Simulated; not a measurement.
# CB2TmNi2, BLYP: a self-consistent calculation at fixed positions

Program: an electronic-structure code (development build), plane waves with its own PAW datasets. The cell is a crystal's, with a point defect. It was generated, and needn't be a real material.

## Input

Lengths are in Å, energies in eV and positions fractional. Keys for the starting density, mixing and convergence are left out.

```yaml
crystal:
  lattice:
    - [0.119274, 3.587595, -0.130782]
    - [3.532013, 0.119274, 0.031384]
    - [1.779427, 2.046026, -5.286063]
  atoms:
    - { symbol: C, position: [0.017938, 0.980589, 0.001381] }
    - { symbol: B, position: [0.134975, 0.125918, 0.721704] }
    - { symbol: B, position: [0.8771, 0.851582, 0.257378] }
    - { symbol: Tm, position: [0.497063, 0.51163, 0.987694] }
    - { symbol: Ni, position: [0.757267, 0.207112, 0.50684] }
    - { symbol: Ni, position: [0.255723, 0.722971, 0.511591] }
kpoints:
  mp_grid: { grid: [5, 5, 4], shift: [0.5, 0.5, 0.5] }
magnetization:
  spin_polarized: false
scf:
  occupations: { method: fermi_dirac }
  lower_state_search: "off"
hamiltonian:
  pseudopotentials: { kind: paw }
  xc: blyp
basis:
  ecutwfc: 420
```

## Result

- Free energy: -25197.3657 eV per cell, -4199.5610 eV per atom (its zero depends on the PAW datasets)
- Energy extrapolated to zero smearing: -25197.1742 eV per cell
- Valence electrons: 69
- k-points at the start of the run: 50
- Spin: not polarised

Electrons near each atom are the smooth valence density's integral over a sphere (radii in Å: C 1.06, B 1.15, Tm 1.40, Ni 1.38). The spheres may overlap, only waves up to 11 Å⁻¹ are summed, and the values aren't ionic charges.

| Atom | Electrons |
|---|---|
| C 1 | 4.49 |
| B 2 | 3.44 |
| B 3 | 3.60 |
| Tm 4 | 21.05 |
| Ni 5 | 18.03 |
| Ni 6 | 18.05 |

Long-wave Fourier components of the smooth valence density, as the integral over the cell of the density times exp(-iG·r), in electrons:

| h k l | d, Å | Re | Im |
|---|---|---|---|
| 0 0 1 | 5.225 | -9.87 | 3.36 |
| 1 0 1 | 3.461 | -11.7 | -1.95 |
| 0 1 0 | 3.362 | -10.5 | 2.04 |
| 0 1 1 | 3.319 | -13.6 | 0.24 |
| 1 0 0 | 3.308 | -11.6 | -0.69 |
| 0 0 2 | 2.612 | 39.4 | -1.10 |
| 1 1 1 | 2.600 | -6.24 | -2.50 |
| 1 0 2 | 2.592 | -14.5 | -2.88 |
| 0 1 -1 | 2.505 | -14.4 | 2.17 |
| 0 1 2 | 2.452 | -11.4 | -1.07 |
| 1 -1 0 | 2.429 | -5.90 | 6.83 |
| 1 0 -1 | 2.407 | -13.7 | 0.78 |
| 1 1 2 | 2.364 | 38.7 | 2.76 |
| 1 1 0 | 2.293 | 37.6 | 3.46 |

This state isn't known to be the ground state. Spin polarisation was switched off, and a magnetic state may lie much lower.
